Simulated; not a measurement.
# W6GaB3C, a composed functional: a self-consistent calculation at fixed positions

Program: an electronic-structure code (development build), plane waves with its own PAW datasets. The cell is a stack of two films. It was generated, and needn't be a real material.

## Input

Lengths are in Å, energies in eV and positions fractional. Keys for the starting density, mixing and convergence are left out.

```yaml
crystal:
  lattice:
    - [3.09669, -0.090443, -0.05779]
    - [-0.551179, 3.081916, 0.080136]
    - [-0.285485, 0.362485, 15.718693]
  atoms:
    - { symbol: W, position: [0.805653, 0.404717, 0.059261] }
    - { symbol: W, position: [0.355668, 0.878396, 0.179171] }
    - { symbol: W, position: [0.773634, 0.394515, 0.292105] }
    - { symbol: W, position: [0.293994, 0.937172, 0.394729] }
    - { symbol: W, position: [0.793231, 0.399154, 0.503305] }
    - { symbol: W, position: [0.363798, 0.925415, 0.624571] }
    - { symbol: Ga, position: [0.463206, 0.330786, 0.76131] }
    - { symbol: B, position: [0.469826, 0.864084, 0.898758] }
    - { symbol: B, position: [0.942179, 0.326819, 0.910005] }
    - { symbol: B, position: [0.91703, 0.80081, 0.765691] }
    - { symbol: C, position: [0.882294, 0.821578, 0.895902] }
kpoints:
  mp_grid: { grid: [6, 6, 2], shift: [0.5, 0.0, 0.5] }
magnetization:
  spin_polarized: false
scf:
  occupations: { method: fermi_dirac, width: 0.0248 }
  lower_state_search: "off"
hamiltonian:
  pseudopotentials: { kind: paw }
  xc: { exchange: r2scan, correlation: pbesol }
basis:
  ecutwfc: 500
```

## Result

- Free energy: -66964.0342 eV per cell, -6087.6395 eV per atom (its zero depends on the PAW datasets)
- Energy extrapolated to zero smearing: -66964.0311 eV per cell
- Valence electrons: 110
- k-points at the start of the run: 36
- Spin: not polarised

Electrons near each atom are the smooth valence density's integral over a sphere (radii in Å: W 1.40, Ga 1.40, B 1.15, C 1.06). The spheres may overlap, only waves up to 11 Å⁻¹ are summed, and the values aren't ionic charges.

| Atom | Electrons |
|---|---|
| W 1 | 12.23 |
| W 2 | 12.51 |
| W 3 | 12.78 |
| W 4 | 12.81 |
| W 5 | 12.55 |
| W 6 | 12.32 |
| Ga 7 | 12.88 |
| B 8 | 3.62 |
| B 9 | 3.41 |
| B 10 | 3.00 |
| C 11 | 4.61 |

Long-wave Fourier components of the smooth valence density, as its integral over the cell times exp(-iG·r), in electrons:

| h k l | d, Å | Re | Im |
|---|---|---|---|
| 0 0 1 | 15.699 | -9.97 | -7.60 |
| 0 0 2 | 7.849 | -5.61 | -2.21 |
| 0 0 3 | 5.233 | -2.19 | -6.97 |
| 0 0 4 | 3.925 | 1.52 | -4.45 |
| 0 0 5 | 3.140 | 0.50 | 2.45 |
| 0 1 0 | 3.062 | -1.84 | -6.79 |
| 1 0 0 | 3.031 | -12.0 | 3.48 |
| 0 1 1 | 3.031 | -1.64 | 0.45 |
| 1 0 -1 | 2.992 | 0.08 | 12.5 |
| 0 1 -1 | 2.981 | -8.75 | 0.29 |
| 1 0 1 | 2.961 | 7.86 | -0.85 |
| 0 1 2 | 2.897 | 0.17 | -0.79 |
| 1 0 -2 | 2.854 | 16.3 | 3.79 |
| 0 1 -2 | 2.811 | -4.81 | 2.96 |

This state isn't known to be the ground state.
